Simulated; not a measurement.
# Si2Pt2Rb, PBE: a self-consistent calculation at fixed positions

Program: an electronic-structure code (development build), plane waves with its own PAW datasets. The cell is a crystal's, with a point defect. It was generated, and needn't be a real material.

## Input

Lengths are in Å, energies in eV and positions fractional. Keys for the starting density, mixing and convergence are left out.

```yaml
crystal:
  lattice:
    - [0.043087, 4.54933, 0.014185]
    - [4.455894, 0.043087, 0.052137]
    - [2.189728, 2.279949, -5.191389]
  atoms:
    - { symbol: Si, position: [0.364032, 0.382758, 0.253666] }
    - { symbol: Si, position: [0.642505, 0.630657, 0.753678] }
    - { symbol: Pt, position: [0.739926, 0.243943, 0.506392] }
    - { symbol: Pt, position: [0.264458, 0.748302, 0.492268] }
    - { symbol: Rb, position: [0.008513, 0.984996, 0.007119] }
kpoints:
  mp_grid: { grid: [4, 4, 4], shift: [0.0, 0.0, 0.0] }
magnetization:
  spin_polarized: false
scf:
  occupations: { method: fermi_dirac }
  lower_state_search: "off"
hamiltonian:
  pseudopotentials: { kind: paw }
  xc: pbe
basis:
  ecutwfc: 420
```

## Result

- Free energy: -29586.3885 eV per cell, -5917.2777 eV per atom (its zero depends on the PAW datasets)
- Energy extrapolated to zero smearing: -29586.3456 eV per cell
- Valence electrons: 53
- k-points at the start of the run: 36
- Spin: not polarised

Electrons near each atom are the smooth valence density's integral over a sphere (radii in Å: Si 1.40, Pt 1.40, Rb 1.40). The spheres may overlap, only waves up to 11 Å⁻¹ are summed, and the values aren't ionic charges.

| Atom | Electrons |
|---|---|
| Si 1 | 3.29 |
| Si 2 | 3.23 |
| Pt 3 | 16.89 |
| Pt 4 | 16.90 |
| Rb 5 | 7.55 |

Long-wave Fourier components of the smooth valence density, as its integral over the cell times exp(-iG·r), in electrons:

| h k l | d, Å | Re | Im |
|---|---|---|---|
| 0 0 1 | 5.223 | -23.5 | -0.43 |
| 1 0 0 | 4.179 | 1.10 | -0.23 |
| 1 0 1 | 4.162 | 3.57 | -0.44 |
| 0 1 0 | 4.132 | 3.29 | 0.67 |
| 0 1 1 | 4.064 | 3.82 | 0.48 |
| 1 1 1 | 3.213 | -16.0 | -0.60 |
| 1 -1 0 | 3.153 | -15.9 | 0.28 |
| 0 1 -1 | 2.775 | 3.62 | 0.46 |
| 1 0 -1 | 2.773 | 7.35 | -0.08 |
| 1 1 0 | 2.763 | 23.5 | 0.39 |
| 1 0 2 | 2.757 | 4.88 | -0.59 |
| 1 -1 1 | 2.714 | 23.3 | -1.36 |
| 0 1 2 | 2.713 | 3.12 | -0.12 |
| 1 1 2 | 2.712 | 23.3 | 0.20 |

This state isn't known to be the ground state.
